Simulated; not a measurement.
# GeAu, r2SCAN: a self-consistent calculation at fixed positions

Program: an electronic-structure code (development build), plane waves with its own PAW datasets. The cell is a known structure type with other elements put in, then strained and with its atoms displaced. It was generated, and needn't be a real material.

## Input

Lengths are in Å, energies in eV and positions fractional. Keys for the starting density, mixing and convergence are left out.

```yaml
crystal:
  lattice:
    - [-0.011456, 2.607564, 2.738349]
    - [2.605176, 0.08598, 2.640913]
    - [2.651261, 2.556212, 0.039895]
  atoms:
    - { symbol: Ge, position: [0.04613, 0.986768, 0.034231] }
    - { symbol: Au, position: [0.555996, 0.469102, 0.477565] }
kpoints:
  mp_grid: { grid: [6, 6, 6], shift: [0.0, 0.0, 0.0] }
magnetization:
  spin_polarized: false
scf:
  occupations: { method: fermi_dirac, width: 0.115 }
  lower_state_search: "off"
hamiltonian:
  pseudopotentials: { kind: paw }
  xc: r2scan
basis:
  ecutwfc: 500
```

## Result

- Free energy: -17465.8840 eV per cell, -8732.9420 eV per atom (its zero depends on the PAW datasets)
- Energy extrapolated to zero smearing: -17465.8679 eV per cell
- Valence electrons: 33
- k-points at the start of the run: 112
- Spin: not polarised

Electrons near each atom are the smooth valence density's integral over a sphere (radii in Å: Ge 1.40, Au 1.40). The spheres may overlap, only waves up to 11 Å⁻¹ are summed, and the values aren't ionic charges.

| Atom | Electrons |
|---|---|
| Ge 1 | 13.16 |
| Au 2 | 18.10 |

Long-wave Fourier components of the smooth valence density, as its integral over the cell times exp(-iG·r), in electrons:

| h k l | d, Å | Re | Im |
|---|---|---|---|
| 1 0 0 | 3.076 | -1.87 | 1.34 |
| 1 1 1 | 3.062 | -3.03 | -3.82 |
| 0 0 1 | 2.997 | -2.18 | -3.73 |
| 0 1 0 | 2.928 | -1.77 | -1.43 |
| 1 1 0 | 2.666 | 19.1 | -3.48 |
| 0 1 1 | 2.633 | 18.5 | 2.25 |
| 1 0 1 | 2.536 | 17.2 | -6.23 |
| 1 0 -1 | 1.895 | 12.6 | -3.54 |
| 2 1 1 | 1.888 | 11.2 | -6.81 |
| 1 2 1 | 1.853 | 12.5 | -1.19 |
| 1 1 2 | 1.840 | 11.4 | -3.28 |
| 1 -1 0 | 1.814 | 11.3 | -5.49 |
| 0 1 -1 | 1.791 | 12.1 | 2.25 |
| 2 1 0 | 1.631 | 1.32 | -0.63 |

This state isn't known to be the ground state.
